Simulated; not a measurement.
# I2Na2O2, PBE: a self-consistent calculation at fixed positions

Program: an electronic-structure code (development build), plane waves with its own PAW datasets. The cell is a known structure type with other elements put in, at an estimated volume. It was generated, and needn't be a real material.

## Input

Lengths are in Å, energies in eV and positions fractional. Keys for the starting density, mixing and convergence are left out.

```yaml
crystal:
  lattice:
    - [3.864359, 0.0, 0.0]
    - [0.0, 3.864359, 0.0]
    - [0.0, 0.0, 8.867505]
  atoms:
    - { symbol: I, position: [0.25, 0.25, 0.649] }
    - { symbol: I, position: [0.75, 0.75, 0.351] }
    - { symbol: Na, position: [0.25, 0.25, 0.206] }
    - { symbol: Na, position: [0.75, 0.75, 0.794] }
    - { symbol: O, position: [0.75, 0.25, 0.0] }
    - { symbol: O, position: [0.25, 0.75, 0.0] }
kpoints:
  mp_grid: { grid: [5, 5, 2], shift: [0.5, 0.5, 0.5] }
magnetization:
  spin_polarized: false
scf:
  occupations: { method: fermi_dirac }
  lower_state_search: "off"
hamiltonian:
  pseudopotentials: { kind: paw }
  xc: pbe
basis:
  ecutwfc: 420
```

## Result

- Free energy: -19128.3682 eV per cell, -3188.0614 eV per atom (its zero depends on the PAW datasets)
- Energy extrapolated to zero smearing: -19128.2242 eV per cell
- Valence electrons: 64
- k-points at the start of the run: 6
- Spin: not polarised

Electrons near each atom are the smooth valence density's integral over a sphere (radii in Å: I 1.40, Na 1.40, O 0.95). The spheres may overlap, only waves up to 11 Å⁻¹ are summed, and the values aren't ionic charges.

| Atom | Electrons |
|---|---|
| I 1 | 15.03 |
| I 2 | 15.03 |
| Na 3 | 8.30 |
| Na 4 | 8.30 |
| O 5 | 5.18 |
| O 6 | 5.18 |

Long-wave Fourier components of the smooth valence density, as its integral over the cell times exp(-iG·r), in electrons:

| h k l | d, Å | Re | Im |
|---|---|---|---|
| 0 0 1 | 8.867 | -2.41 | 0.00 |
| 0 0 2 | 4.434 | -10.1 | 0.00 |
| 0 1 1 | 3.543 | 4.90 | 0.00 |
| 0 1 -1 | 3.543 | -4.90 | 0.00 |
| 1 0 1 | 3.543 | 4.90 | 0.00 |
| 1 0 -1 | 3.543 | -4.90 | 0.00 |
| 0 0 3 | 2.956 | 17.6 | 0.00 |
| 0 1 2 | 2.913 | -25.7 | 0.00 |
| 0 1 -2 | 2.913 | 25.7 | 0.00 |
| 1 0 2 | 2.913 | -25.7 | 0.00 |
| 1 0 -2 | 2.913 | 25.7 | 0.00 |
| 1 1 0 | 2.732 | -23.1 | 0.00 |
| 1 -1 0 | 2.732 | 23.1 | 0.00 |
| 1 1 1 | 2.611 | 14.8 | 0.00 |

This state isn't known to be the ground state.
